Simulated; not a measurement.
# Pb3Ho, r2SCAN: a self-consistent calculation at fixed positions

Program: an electronic-structure code (development build), plane waves with its own PAW datasets. The cell matches entry 1538903 of the Crystallography Open Database, at 1.045 times its volume per atom.

## Input

Lengths are in Å, energies in eV and positions fractional. Keys for the starting density, mixing and convergence are left out.

```yaml
crystal:
  lattice:
    - [4.870474, 0.0, 0.0]
    - [0.0, 4.870474, 0.0]
    - [0.0, 0.0, 4.870474]
  atoms:
    - { symbol: Pb, position: [0.0, 0.5, 0.5] }
    - { symbol: Pb, position: [0.5, 0.0, 0.5] }
    - { symbol: Pb, position: [0.5, 0.5, 0.0] }
    - { symbol: Ho, position: [0.0, 0.0, 0.0] }
kpoints:
  mp_grid: { grid: [4, 4, 4], shift: [0.5, 0.5, 0.5] }
magnetization:
  spin_polarized: false
scf:
  occupations: { method: fermi_dirac, width: 0.1194 }
  lower_state_search: "off"
hamiltonian:
  pseudopotentials: { kind: paw }
  xc: r2scan
basis:
  ecutwfc: 500
```

## Result

- Free energy: -47092.1818 eV per cell, -11773.0454 eV per atom (its zero depends on the PAW datasets)
- Energy extrapolated to zero smearing: -47091.8765 eV per cell
- Valence electrons: 63
- k-points at the start of the run: 4
- Spin: not polarised

Electrons near each atom are the smooth valence density's integral over a sphere (radii in Å: Pb 1.40, Ho 1.40). The spheres may overlap, only waves up to 11 Å⁻¹ are summed, and the values aren't ionic charges.

| Atom | Electrons |
|---|---|
| Pb 1 | 12.05 |
| Pb 2 | 12.05 |
| Pb 3 | 12.05 |
| Ho 4 | 18.87 |

Long-wave Fourier components of the smooth valence density, as its integral over the cell times exp(-iG·r), in electrons:

| h k l | d, Å | Re | Im |
|---|---|---|---|
| 0 0 1 | 4.870 | 6.49 | 0.00 |
| 0 1 0 | 4.870 | 6.49 | 0.00 |
| 1 0 0 | 4.870 | 6.49 | 0.00 |
| 0 1 1 | 3.444 | 6.15 | 0.00 |
| 0 1 -1 | 3.444 | 6.15 | 0.00 |
| 1 0 1 | 3.444 | 6.15 | 0.00 |
| 1 0 -1 | 3.444 | 6.15 | 0.00 |
| 1 1 0 | 3.444 | 6.15 | 0.00 |
| 1 -1 0 | 3.444 | 6.15 | 0.00 |
| 1 1 1 | 2.812 | 33.8 | 0.00 |
| 1 1 -1 | 2.812 | 33.8 | 0.00 |
| 1 -1 1 | 2.812 | 33.8 | 0.00 |
| 1 -1 -1 | 2.812 | 33.8 | 0.00 |
| 0 0 2 | 2.435 | 29.0 | 0.00 |

A later search on this cell and these settings reached a state 72 meV per atom lower, so the state above isn't the ground state.
